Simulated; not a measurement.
# V2F4, PBEsol +U with spin-orbit coupling: a self-consistent calculation at fixed positions

Program: an electronic-structure code (development build), plane waves with its own PAW datasets. The cell is a known structure type with other elements put in, at an estimated volume. It was generated, and needn't be a real material.

## Input

Lengths are in Å, energies in eV and positions fractional. Keys for the starting density, mixing and convergence are left out.

```yaml
crystal:
  lattice:
    - [4.8905286, 0.0, 0.0]
    - [0.0, 4.8905286, 0.0]
    - [0.0, 0.0, 3.21479717]
  atoms:
    - { symbol: V, position: [0.0, 0.0, 0.0] }
    - { symbol: V, position: [0.5, 0.5, 0.5] }
    - { symbol: F, position: [0.304, 0.304, 0.0] }
    - { symbol: F, position: [0.696, 0.696, 0.0] }
    - { symbol: F, position: [0.804, 0.196, 0.5] }
    - { symbol: F, position: [0.196, 0.804, 0.5] }
kpoints:
  mp_grid: { grid: [4, 4, 6], shift: [0.0, 0.0, 0.0] }
magnetization:
  noncollinear: true
  spin_orbit: true
scf:
  occupations: { method: fermi_dirac }
hamiltonian:
  pseudopotentials: { kind: paw_fr }
  xc: pbesol
  hubbard:
    projectors: all-electron-ortho-atomic
    sites: [{ species: V, l: d, u: 7.42, j: 0.36 }]
basis:
  ecutwfc: 420
```

## Result

- Free energy: -8965.1138 eV per cell, -1494.1856 eV per atom (its zero depends on the PAW datasets)
- Energy extrapolated to zero smearing: -8965.0475 eV per cell
- Valence electrons: 54
- k-points at the start of the run: 52 (the crystal's symmetry wasn't imposed)
- Spin: spinor wavefunctions, with every site's spin moment under 0.01 μB

Electrons near each atom are the smooth valence density's integral over a sphere (radii in Å: V 1.40, F 0.96). The spheres may overlap, only waves up to 11 Å⁻¹ are summed, and the values aren't ionic charges.

| Atom | Electrons |
|---|---|
| V 1 | 12.10 |
| V 2 | 12.10 |
| F 3 | 6.75 |
| F 4 | 6.75 |
| F 5 | 6.75 |
| F 6 | 6.75 |

Eigenvalues of the Hubbard occupation matrices (spin and orbital together):

- V 1 3d: 0.03 0.03 0.08 0.08 0.09 0.09 0.52 0.52 1.00 1.00
- V 2 3d: 0.03 0.03 0.08 0.08 0.09 0.09 0.52 0.52 1.00 1.00

Long-wave Fourier components of the smooth valence density, as its integral over the cell times exp(-iG·r), in electrons:

| h k l | d, Å | Re | Im |
|---|---|---|---|
| 1 1 0 | 3.458 | 20.6 | 0.00 |
| 1 -1 0 | 3.458 | 20.6 | 0.00 |
| 0 1 1 | 2.686 | 8.52 | 0.00 |
| 0 1 -1 | 2.686 | 8.52 | 0.00 |
| 1 0 1 | 2.686 | 8.52 | 0.00 |
| 1 0 -1 | 2.686 | 8.52 | 0.00 |
| 0 2 0 | 2.445 | -0.69 | 0.00 |
| 2 0 0 | 2.445 | -0.69 | 0.00 |
| 1 1 1 | 2.354 | -16.5 | 0.00 |
| 1 1 -1 | 2.354 | -16.5 | 0.00 |
| 1 -1 1 | 2.354 | 16.5 | 0.00 |
| 1 -1 -1 | 2.354 | 16.5 | 0.00 |
| 1 2 0 | 2.187 | 10.3 | 0.00 |
| 1 -2 0 | 2.187 | -10.3 | 0.00 |

A later search on this cell and these settings reached a state 1250 meV per atom lower, so the state above isn't the ground state.
